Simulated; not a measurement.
# Ag2Al2S4Cu, a composed functional +U: a self-consistent calculation at fixed positions

Program: an electronic-structure code (development build), plane waves with its own PAW datasets. The cell is a crystal's, with a point defect. It was generated, and needn't be a real material.

## Input

Lengths are in Å, energies in eV and positions fractional. Keys for the starting density, mixing and convergence are left out.

```yaml
crystal:
  lattice:
    - [-0.309273, 6.162416, -0.133482]
    - [5.841032, -0.309273, -0.024465]
    - [2.787918, 3.046811, -5.178701]
  atoms:
    - { symbol: Ag, position: [0.004754, 0.00506, 0.999838] }
    - { symbol: Ag, position: [0.73888, 0.239901, 0.513896] }
    - { symbol: Al, position: [0.495603, 0.495981, 0.009809] }
    - { symbol: Al, position: [0.247391, 0.752723, 0.510167] }
    - { symbol: S, position: [0.356413, 0.431473, 0.759487] }
    - { symbol: S, position: [0.572704, 0.105893, 0.260209] }
    - { symbol: S, position: [0.857093, 0.82032, 0.760078] }
    - { symbol: S, position: [0.181083, 0.633933, 0.249728] }
    - { symbol: Cu, position: [0.657681, 0.782623, 0.553174] }
kpoints:
  mp_grid: { grid: [4, 4, 4], shift: [0.5, 0.5, 0.0] }
magnetization:
  spin_polarized: false
scf:
  occupations: { method: gaussian, width: 0.01 }
  lower_state_search: "off"
hamiltonian:
  pseudopotentials: { kind: paw }
  xc: { exchange: r2scan, correlation: pbe }
  hubbard:
    projectors: all-electron-ortho-atomic
    sites: [{ species: Cu, l: d, u_eff: 2.46 }]
total_charge: -2
basis:
  ecutwfc: 500
```

## Result

- Free energy: -26526.0424 eV per cell, -2947.3380 eV per atom (its zero depends on the PAW datasets)
- Energy extrapolated to zero smearing: -26526.0422 eV per cell
- Valence electrons: 89
- k-points at the start of the run: 32
- Spin: not polarised

Electrons near each atom are the smooth valence density's integral over a sphere (radii in Å: Ag 1.40, Al 1.40, S 1.32, Cu 1.40). The spheres may overlap, only waves up to 11 Å⁻¹ are summed, and the values aren't ionic charges.

| Atom | Electrons |
|---|---|
| Ag 1 | 18.13 |
| Ag 2 | 18.10 |
| Al 3 | 2.62 |
| Al 4 | 2.63 |
| S 5 | 5.81 |
| S 6 | 5.65 |
| S 7 | 5.67 |
| S 8 | 5.54 |
| Cu 9 | 19.28 |

Eigenvalues of the Hubbard occupation matrices (for one spin):

- Cu 9 3d: 0.96 0.97 0.98 0.99 0.99

Long-wave Fourier components of the smooth valence density, as its integral over the cell times exp(-iG·r), in electrons:

| h k l | d, Å | Re | Im |
|---|---|---|---|
| 1 0 1 | 5.364 | 16.9 | -30.0 |
| 1 0 0 | 5.151 | 1.94 | 26.4 |
| 0 0 1 | 5.096 | -15.8 | 6.97 |
| 0 1 1 | 5.079 | 4.18 | -2.89 |
| 0 1 0 | 5.027 | 17.6 | 4.38 |
| 1 -1 0 | 4.457 | 11.5 | 13.0 |
| 1 1 1 | 4.019 | 16.2 | -1.28 |
| 1 -1 1 | 3.396 | 15.1 | 4.12 |
| 1 -1 -1 | 3.315 | 22.7 | -23.9 |
| 1 1 2 | 3.216 | 13.0 | -8.28 |
| 1 1 0 | 3.098 | 12.2 | 5.93 |
| 2 0 1 | 3.066 | 27.0 | 10.1 |
| 1 0 2 | 3.031 | 15.9 | 27.6 |
| 0 1 2 | 2.949 | 22.8 | -4.66 |

This state isn't known to be the ground state.
